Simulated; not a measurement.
# O8P4H4, r2SCAN: a self-consistent calculation at fixed positions

Program: an electronic-structure code (development build), plane waves with its own PAW datasets. The cell is a known structure type with other elements put in, then strained and with its atoms displaced. It was generated, and needn't be a real material.

## Input

Lengths are in Å, energies in eV and positions fractional. Keys for the starting density, mixing and convergence are left out.

```yaml
crystal:
  lattice:
    - [5.992465, -0.003195, -0.001342]
    - [-0.003607, 6.778207, 0.012528]
    - [-2.667604, 0.011638, 5.524979]
  atoms:
    - { symbol: O, position: [0.316098, 0.601048, 0.162509] }
    - { symbol: O, position: [0.698655, 0.101154, 0.312269] }
    - { symbol: O, position: [0.685645, 0.378306, 0.825566] }
    - { symbol: O, position: [0.324902, 0.890369, 0.668381] }
    - { symbol: O, position: [0.159116, 0.387949, 0.802437] }
    - { symbol: O, position: [0.84164, 0.892085, 0.702265] }
    - { symbol: O, position: [0.832134, 0.596095, 0.187759] }
    - { symbol: O, position: [0.169373, 0.10624, 0.278721] }
    - { symbol: P, position: [0.35629, 0.499505, 0.972481] }
    - { symbol: P, position: [0.650127, 0.017647, 0.506184] }
    - { symbol: P, position: [0.645068, 0.489106, 0.984249] }
    - { symbol: P, position: [0.363569, 0.001776, 0.490388] }
    - { symbol: H, position: [0.020545, 0.400712, 0.828125] }
    - { symbol: H, position: [0.997382, 0.888488, 0.675074] }
    - { symbol: H, position: [0.04193, 0.617611, 0.219452] }
    - { symbol: H, position: [0.004036, 0.090814, 0.326831] }
kpoints:
  mp_grid: { grid: [4, 3, 3], shift: [0.0, 0.0, 0.0] }
magnetization:
  spin_polarized: false
scf:
  occupations: { method: tetrahedron }
  lower_state_search: "off"
hamiltonian:
  pseudopotentials: { kind: paw }
  xc: r2scan
basis:
  ecutwfc: 500
```

## Result

- Free energy: -7637.2347 eV per cell, -477.3272 eV per atom (its zero depends on the PAW datasets)
- Valence electrons: 72
- k-points at the start of the run: 19
- Spin: not polarised

Electrons near each atom are the smooth valence density's integral over a sphere (radii in Å: O 0.95, P 1.39, H 0.66). The spheres may overlap, only waves up to 11 Å⁻¹ are summed, and the values aren't ionic charges.

| Atom | Electrons |
|---|---|
| O 1 | 5.92 |
| O 2 | 5.91 |
| O 3 | 6.10 |
| O 4 | 5.95 |
| O 5 | 6.25 |
| O 6 | 6.04 |
| O 7 | 5.99 |
| O 8 | 5.96 |
| P 9 | 9.01 |
| P 10 | 8.48 |
| P 11 | 9.48 |
| P 12 | 8.79 |
| H 13 | 1.17 |
| H 14 | 0.90 |
| H 15 | 0.57 |
| H 16 | 0.66 |

Long-wave Fourier components of the smooth valence density, as its integral over the cell times exp(-iG·r), in electrons:

| h k l | d, Å | Re | Im |
|---|---|---|---|
| 0 1 0 | 6.778 | 0.18 | -1.32 |
| 0 0 1 | 5.524 | 1.71 | 0.64 |
| 1 0 0 | 5.396 | -3.48 | 0.28 |
| 1 0 -1 | 5.135 | 0.47 | 0.27 |
| 0 1 1 | 4.290 | -24.5 | -1.73 |
| 0 1 -1 | 4.274 | -24.2 | 0.12 |
| 1 1 0 | 4.223 | 1.71 | 0.42 |
| 1 -1 0 | 4.220 | -1.67 | 0.63 |
| 1 -1 -1 | 4.098 | 6.93 | 0.08 |
| 1 1 -1 | 4.087 | 7.01 | -0.43 |
| 0 2 0 | 3.389 | 17.4 | 0.57 |
| 1 0 1 | 3.222 | 0.14 | -0.62 |
| 1 0 -2 | 3.057 | -4.71 | -0.21 |
| 2 0 -1 | 2.991 | -0.81 | -2.80 |

This state isn't known to be the ground state.
